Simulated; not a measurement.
# Se4I4As4Cl, r2SCAN: a self-consistent calculation at fixed positions

Program: an electronic-structure code (development build), plane waves with its own PAW datasets. The cell is a crystal's, with a point defect. It was generated, and needn't be a real material.

## Input

Lengths are in Å, energies in eV and positions fractional. Keys for the starting density, mixing and convergence are left out.

```yaml
crystal:
  lattice:
    - [9.239977, 0.025981, -0.002509]
    - [0.012313, 4.29668, -0.035695]
    - [-0.692438, -0.085042, 9.47688]
  atoms:
    - { symbol: Se, position: [0.097282, 0.031856, 0.19181] }
    - { symbol: Se, position: [0.410257, 0.542862, 0.322665] }
    - { symbol: Se, position: [0.918103, 0.974161, 0.820014] }
    - { symbol: Se, position: [0.585979, 0.437526, 0.680112] }
    - { symbol: I, position: [0.258999, 0.502646, 0.923727] }
    - { symbol: I, position: [0.217442, 0.977966, 0.573116] }
    - { symbol: I, position: [0.727264, 0.492928, 0.075084] }
    - { symbol: I, position: [0.772374, 0.008326, 0.417084] }
    - { symbol: As, position: [0.354559, 0.183776, 0.140524] }
    - { symbol: As, position: [0.139694, 0.616579, 0.371537] }
    - { symbol: As, position: [0.636214, 0.864654, 0.858307] }
    - { symbol: As, position: [0.86532, 0.373554, 0.658299] }
    - { symbol: Cl, position: [0.491895, 0.206217, 0.51336] }
kpoints:
  mp_grid: { grid: [2, 4, 2], shift: [0.0, 0.5, 0.5] }
magnetization:
  spin_polarized: false
scf:
  occupations: { method: methfessel_paxton, width: 0.0402 }
  lower_state_search: "off"
hamiltonian:
  pseudopotentials: { kind: paw }
  xc: r2scan
basis:
  ecutwfc: 500
```

## Result

- Free energy: -72563.3284 eV per cell, -5581.7945 eV per atom (its zero depends on the PAW datasets)
- Energy extrapolated to zero smearing: -72563.3284 eV per cell
- Valence electrons: 199
- k-points at the start of the run: 8
- Spin: not polarised

Electrons near each atom are the smooth valence density's integral over a sphere (radii in Å: Se 1.40, I 1.40, As 1.40, Cl 1.28). The spheres may overlap, only waves up to 11 Å⁻¹ are summed, and the values aren't ionic charges.

| Atom | Electrons |
|---|---|
| Se 1 | 14.93 |
| Se 2 | 15.10 |
| Se 3 | 14.93 |
| Se 4 | 15.39 |
| I 5 | 15.09 |
| I 6 | 15.15 |
| I 7 | 15.04 |
| I 8 | 15.05 |
| As 9 | 13.94 |
| As 10 | 13.85 |
| As 11 | 13.75 |
| As 12 | 13.81 |
| Cl 13 | 6.56 |

Long-wave Fourier components of the smooth valence density, as its integral over the cell times exp(-iG·r), in electrons:

| h k l | d, Å | Re | Im |
|---|---|---|---|
| 0 0 1 | 9.476 | -7.06 | 1.13 |
| 1 0 0 | 9.215 | -3.81 | -2.59 |
| 1 0 -1 | 6.862 | 30.2 | 0.87 |
| 1 0 1 | 6.378 | -34.9 | 3.26 |
| 0 0 2 | 4.738 | -9.97 | 2.86 |
| 2 0 0 | 4.608 | -31.0 | -4.30 |
| 1 0 -2 | 4.345 | -5.32 | -5.73 |
| 0 1 0 | 4.296 | -2.18 | -8.41 |
| 2 0 -1 | 4.268 | -7.91 | -4.24 |
| 1 0 2 | 4.094 | -5.75 | -0.56 |
| 2 0 1 | 4.029 | -6.11 | 5.41 |
| 0 1 -1 | 3.938 | -6.32 | 0.47 |
| 1 1 0 | 3.900 | 29.4 | 8.30 |
| 0 1 1 | 3.888 | -6.83 | 2.61 |

This state isn't known to be the ground state.
